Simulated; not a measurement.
# B6Sn15Rh18, PBE: a self-consistent calculation at fixed positions

Program: an electronic-structure code (development build), plane waves with its own PAW datasets. The cell is a slab in vacuum. It was generated, and needn't be a real material.

## Input

Lengths are in Å, energies in eV and positions fractional. Keys for the starting density, mixing and convergence are left out.

```yaml
crystal:
  lattice:
    - [5.39032, 0.0, 0.0]
    - [-0.020921, -6.369306, 0.0]
    - [0.0, 0.0, 24.06943]
  atoms:
    - { symbol: B, position: [0.4859, 0.484052, 0.200679] }
    - { symbol: B, position: [0.482455, 0.992167, 0.433646] }
    - { symbol: B, position: [0.474206, 0.547536, 0.669227] }
    - { symbol: Sn, position: [0.009209, 0.046326, 0.208573] }
    - { symbol: Sn, position: [0.990245, 0.632043, 0.437757] }
    - { symbol: Sn, position: [0.950234, 0.135471, 0.669848] }
    - { symbol: Sn, position: [0.014554, 0.664293, 0.108557] }
    - { symbol: Sn, position: [0.006263, 0.205322, 0.346279] }
    - { symbol: Sn, position: [0.983925, 0.73542, 0.570212] }
    - { symbol: Sn, position: [0.007963, 0.137205, 0.063983] }
    - { symbol: Sn, position: [0.976429, 0.693292, 0.298566] }
    - { symbol: Sn, position: [0.989073, 0.217091, 0.539154] }
    - { symbol: B, position: [0.981988, 0.490227, 0.196602] }
    - { symbol: B, position: [0.980535, 0.007395, 0.444334] }
    - { symbol: B, position: [0.011893, 0.559939, 0.669826] }
    - { symbol: Sn, position: [0.47327, 0.44767, 0.039326] }
    - { symbol: Sn, position: [0.52843, 0.01916, 0.281642] }
    - { symbol: Sn, position: [0.482378, 0.521964, 0.506181] }
    - { symbol: Sn, position: [0.493815, 0.933558, 0.129674] }
    - { symbol: Sn, position: [0.492314, 0.503096, 0.363548] }
    - { symbol: Sn, position: [0.498648, 0.03817, 0.593734] }
    - { symbol: Rh, position: [0.264214, 0.790639, 0.024936] }
    - { symbol: Rh, position: [0.276568, 0.366466, 0.26276] }
    - { symbol: Rh, position: [0.242645, 0.909282, 0.492915] }
    - { symbol: Rh, position: [0.746038, 0.300161, 0.148314] }
    - { symbol: Rh, position: [0.723226, 0.873258, 0.383612] }
    - { symbol: Rh, position: [0.748137, 0.414964, 0.603033] }
    - { symbol: Rh, position: [0.248964, 0.722342, 0.198877] }
    - { symbol: Rh, position: [0.259573, 0.268886, 0.429965] }
    - { symbol: Rh, position: [0.275812, 0.796431, 0.669131] }
    - { symbol: Rh, position: [0.745982, 0.80556, 0.034576] }
    - { symbol: Rh, position: [0.723521, 0.366022, 0.26113] }
    - { symbol: Rh, position: [0.775168, 0.899363, 0.501597] }
    - { symbol: Rh, position: [0.251638, 0.328548, 0.140251] }
    - { symbol: Rh, position: [0.218108, 0.889212, 0.380289] }
    - { symbol: Rh, position: [0.254389, 0.419988, 0.610952] }
    - { symbol: Rh, position: [0.755328, 0.712242, 0.206151] }
    - { symbol: Rh, position: [0.739976, 0.250146, 0.442861] }
    - { symbol: Rh, position: [0.715397, 0.795909, 0.668572] }
kpoints:
  mp_grid: { grid: [4, 3, 1], shift: [0.0, 0.0, 0.0] }
magnetization:
  spin_polarized: false
scf:
  occupations: { method: cold, width: 0.0925 }
  lower_state_search: "off"
hamiltonian:
  pseudopotentials: { kind: paw }
  xc: pbe
basis:
  ecutwfc: 420
```

## Result

- Free energy: -206548.8783 eV per cell, -5296.1251 eV per atom (its zero depends on the PAW datasets)
- Energy extrapolated to zero smearing: -206548.8785 eV per cell
- Valence electrons: 534
- k-points at the start of the run: 7
- Spin: not polarised

Electrons near each atom are the smooth valence density's integral over a sphere (radii in Å: B 1.15, Sn 1.40, Rh 1.40). The spheres may overlap, only waves up to 11 Å⁻¹ are summed, and the values aren't ionic charges.

| Atom | Electrons |
|---|---|
| B 1 | 3.53 |
| B 2 | 3.59 |
| B 3 | 3.14 |
| Sn 4 | 12.59 |
| Sn 5 | 12.74 |
| Sn 6 | 12.35 |
| Sn 7 | 12.65 |
| Sn 8 | 12.62 |
| Sn 9 | 12.79 |
| Sn 10 | 12.36 |
| Sn 11 | 12.52 |
| Sn 12 | 12.72 |
| B 13 | 3.52 |
| B 14 | 3.88 |
| B 15 | 2.80 |
| Sn 16 | 12.27 |
| Sn 17 | 12.39 |
| Sn 18 | 12.34 |
| Sn 19 | 12.40 |
| Sn 20 | 12.40 |
| Sn 21 | 12.40 |
| Rh 22 | 16.32 |
| Rh 23 | 16.76 |
| Rh 24 | 17.07 |
| Rh 25 | 16.64 |
| Rh 26 | 16.92 |
| Rh 27 | 16.75 |
| Rh 28 | 17.04 |
| Rh 29 | 16.82 |
| Rh 30 | 16.75 |
| Rh 31 | 16.34 |
| Rh 32 | 16.89 |
| Rh 33 | 17.23 |
| Rh 34 | 16.66 |
| Rh 35 | 16.96 |
| Rh 36 | 16.75 |
| Rh 37 | 17.10 |
| Rh 38 | 16.80 |
| Rh 39 | 16.69 |

Long-wave Fourier components of the smooth valence density, as its integral over the cell times exp(-iG·r), in electrons:

| h k l | d, Å | Re | Im |
|---|---|---|---|
| 0 0 1 | 24.069 | -122 | -153 |
| 0 0 2 | 12.035 | 30.8 | -107 |
| 0 0 3 | 8.023 | 15.4 | -10.3 |
| 0 1 0 | 6.369 | 6.63 | 27.2 |
| 0 1 1 | 6.157 | -28.1 | 21.2 |
| 0 1 -1 | 6.157 | -1.43 | 4.76 |
| 0 0 4 | 6.017 | -22.5 | 21.9 |
| 0 1 2 | 5.630 | 33.6 | 28.3 |
| 0 1 -2 | 5.630 | 9.51 | -8.26 |
| 1 0 0 | 5.390 | 22.9 | 2.27 |
| 1 0 1 | 5.260 | -14.9 | -14.3 |
| 1 0 -1 | 5.260 | -10.6 | -2.94 |
| 0 1 3 | 4.989 | 16.0 | -5.23 |
| 0 1 -3 | 4.989 | -9.86 | 59.4 |

This state isn't known to be the ground state.
